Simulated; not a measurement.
# Hg2P2C8Li2, PBE: a self-consistent calculation at fixed positions

Program: an electronic-structure code (development build), plane waves with its own PAW datasets. The cell is a known structure type with other elements put in, at an estimated volume. It was generated, and needn't be a real material.

## Input

Lengths are in Å, energies in eV and positions fractional. Keys for the starting density, mixing and convergence are left out.

```yaml
crystal:
  lattice:
    - [4.520278, 0.0, 0.0]
    - [0.0, 4.520278, 0.0]
    - [0.0, 0.0, 7.920963]
  atoms:
    - { symbol: Hg, position: [0.5, 0.0, 0.16122] }
    - { symbol: Hg, position: [0.0, 0.5, 0.83878] }
    - { symbol: P, position: [0.0, 0.5, 0.2596] }
    - { symbol: P, position: [0.5, 0.0, 0.7404] }
    - { symbol: C, position: [0.1845, 0.3155, 0.1388] }
    - { symbol: C, position: [0.3155, 0.8155, 0.8612] }
    - { symbol: C, position: [0.8155, 0.6845, 0.1388] }
    - { symbol: C, position: [0.6845, 0.1845, 0.8612] }
    - { symbol: C, position: [0.196, 0.696, 0.3699] }
    - { symbol: C, position: [0.696, 0.804, 0.6301] }
    - { symbol: C, position: [0.804, 0.304, 0.3699] }
    - { symbol: C, position: [0.304, 0.196, 0.6301] }
    - { symbol: Li, position: [0.5, 0.5, 0.5] }
    - { symbol: Li, position: [0.0, 0.0, 0.5] }
kpoints:
  mp_grid: { grid: [4, 4, 3], shift: [0.0, 0.0, 0.5] }
magnetization:
  spin_polarized: false
scf:
  occupations: { method: fermi_dirac }
  lower_state_search: "off"
hamiltonian:
  pseudopotentials: { kind: paw }
  xc: pbe
basis:
  ecutwfc: 420
```

## Result

- Free energy: -31519.6920 eV per cell, -2251.4066 eV per atom (its zero depends on the PAW datasets)
- Energy extrapolated to zero smearing: -31519.6002 eV per cell
- Valence electrons: 88
- k-points at the start of the run: 12
- Spin: not polarised

Electrons near each atom are the smooth valence density's integral over a sphere (radii in Å: Hg 1.40, P 1.39, C 1.06, Li 1.40). The spheres may overlap, only waves up to 11 Å⁻¹ are summed, and the values aren't ionic charges.

| Atom | Electrons |
|---|---|
| Hg 1 | 18.85 |
| Hg 2 | 18.85 |
| P 3 | 8.59 |
| P 4 | 8.59 |
| C 5 | 4.02 |
| C 6 | 4.02 |
| C 7 | 4.02 |
| C 8 | 4.02 |
| C 9 | 3.94 |
| C 10 | 3.94 |
| C 11 | 3.94 |
| C 12 | 3.94 |
| Li 13 | 3.94 |
| Li 14 | 3.94 |

Long-wave Fourier components of the smooth valence density, as its integral over the cell times exp(-iG·r), in electrons:

| h k l | d, Å | Re | Im |
|---|---|---|---|
| 0 0 1 | 7.921 | 12.9 | 0.00 |
| 0 0 2 | 3.961 | -16.9 | 0.00 |
| 0 1 1 | 3.926 | 0.00 | -13.3 |
| 0 1 -1 | 3.926 | 0.00 | 13.3 |
| 1 0 1 | 3.926 | 0.00 | 13.3 |
| 1 0 -1 | 3.926 | 0.00 | -13.3 |
| 1 1 0 | 3.196 | -29.0 | 0.00 |
| 1 -1 0 | 3.196 | -29.0 | 0.00 |
| 0 1 2 | 2.979 | 0.00 | -22.0 |
| 0 1 -2 | 2.979 | 0.00 | 22.0 |
| 1 0 2 | 2.979 | 0.00 | 22.0 |
| 1 0 -2 | 2.979 | 0.00 | -22.0 |
| 1 1 1 | 2.964 | -16.8 | -0.13 |
| 1 1 -1 | 2.964 | -16.8 | 0.13 |

This state isn't known to be the ground state.
